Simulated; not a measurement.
# Nb6Sb2, LDA: a self-consistent calculation at fixed positions

Program: an electronic-structure code (development build), plane waves with its own PAW datasets. The cell matches entry 1538075 of the Crystallography Open Database, at 1.009 times its volume per atom.

## Input

Lengths are in Å, energies in eV and positions fractional. Keys for the starting density, mixing and convergence are left out.

```yaml
crystal:
  lattice:
    - [5.280763, 0.0, 0.0]
    - [0.0, 5.280763, 0.0]
    - [0.0, 0.0, 5.280763]
  atoms:
    - { symbol: Nb, position: [0.25, 0.0, 0.5] }
    - { symbol: Nb, position: [0.5, 0.75, 0.0] }
    - { symbol: Nb, position: [0.75, 0.0, 0.5] }
    - { symbol: Nb, position: [0.5, 0.25, 0.0] }
    - { symbol: Nb, position: [0.0, 0.5, 0.75] }
    - { symbol: Nb, position: [0.0, 0.5, 0.25] }
    - { symbol: Sb, position: [0.0, 0.0, 0.0] }
    - { symbol: Sb, position: [0.5, 0.5, 0.5] }
kpoints:
  mp_grid: { grid: [4, 4, 4], shift: [0.0, 0.0, 0.0] }
magnetization:
  spin_polarized: false
scf:
  occupations: { method: gaussian, width: 0.028 }
  lower_state_search: "off"
hamiltonian:
  pseudopotentials: { kind: paw }
  xc: lda
basis:
  ecutwfc: 420
```

## Result

- Free energy: -39329.7456 eV per cell, -4916.2182 eV per atom (its zero depends on the PAW datasets)
- Energy extrapolated to zero smearing: -39329.7444 eV per cell
- Valence electrons: 108
- k-points at the start of the run: 10
- Spin: not polarised

Electrons near each atom are the smooth valence density's integral over a sphere (radii in Å: Nb 1.40, Sb 1.40). The spheres may overlap, only waves up to 11 Å⁻¹ are summed, and the values aren't ionic charges.

| Atom | Electrons |
|---|---|
| Nb 1 | 11.48 |
| Nb 2 | 11.48 |
| Nb 3 | 11.48 |
| Nb 4 | 11.48 |
| Nb 5 | 11.48 |
| Nb 6 | 11.48 |
| Sb 7 | 13.43 |
| Sb 8 | 13.43 |

Long-wave Fourier components of the smooth valence density, as its integral over the cell times exp(-iG·r), in electrons:

| h k l | d, Å | Re | Im |
|---|---|---|---|
| 0 1 1 | 3.734 | 3.96 | 0.00 |
| 0 1 -1 | 3.734 | 3.96 | 0.00 |
| 1 0 1 | 3.734 | 3.96 | 0.00 |
| 1 0 -1 | 3.734 | 3.96 | 0.00 |
| 1 1 0 | 3.734 | 3.96 | 0.00 |
| 1 -1 0 | 3.734 | 3.96 | 0.00 |
| 0 0 2 | 2.640 | 27.5 | 0.00 |
| 0 2 0 | 2.640 | 27.5 | 0.00 |
| 2 0 0 | 2.640 | 27.5 | 0.00 |
| 0 1 2 | 2.362 | 19.6 | 0.00 |
| 0 1 -2 | 2.362 | 19.6 | 0.00 |
| 0 2 1 | 2.362 | -19.6 | 0.00 |
| 0 2 -1 | 2.362 | -19.6 | 0.00 |
| 1 0 2 | 2.362 | -19.6 | 0.00 |

This state isn't known to be the ground state.
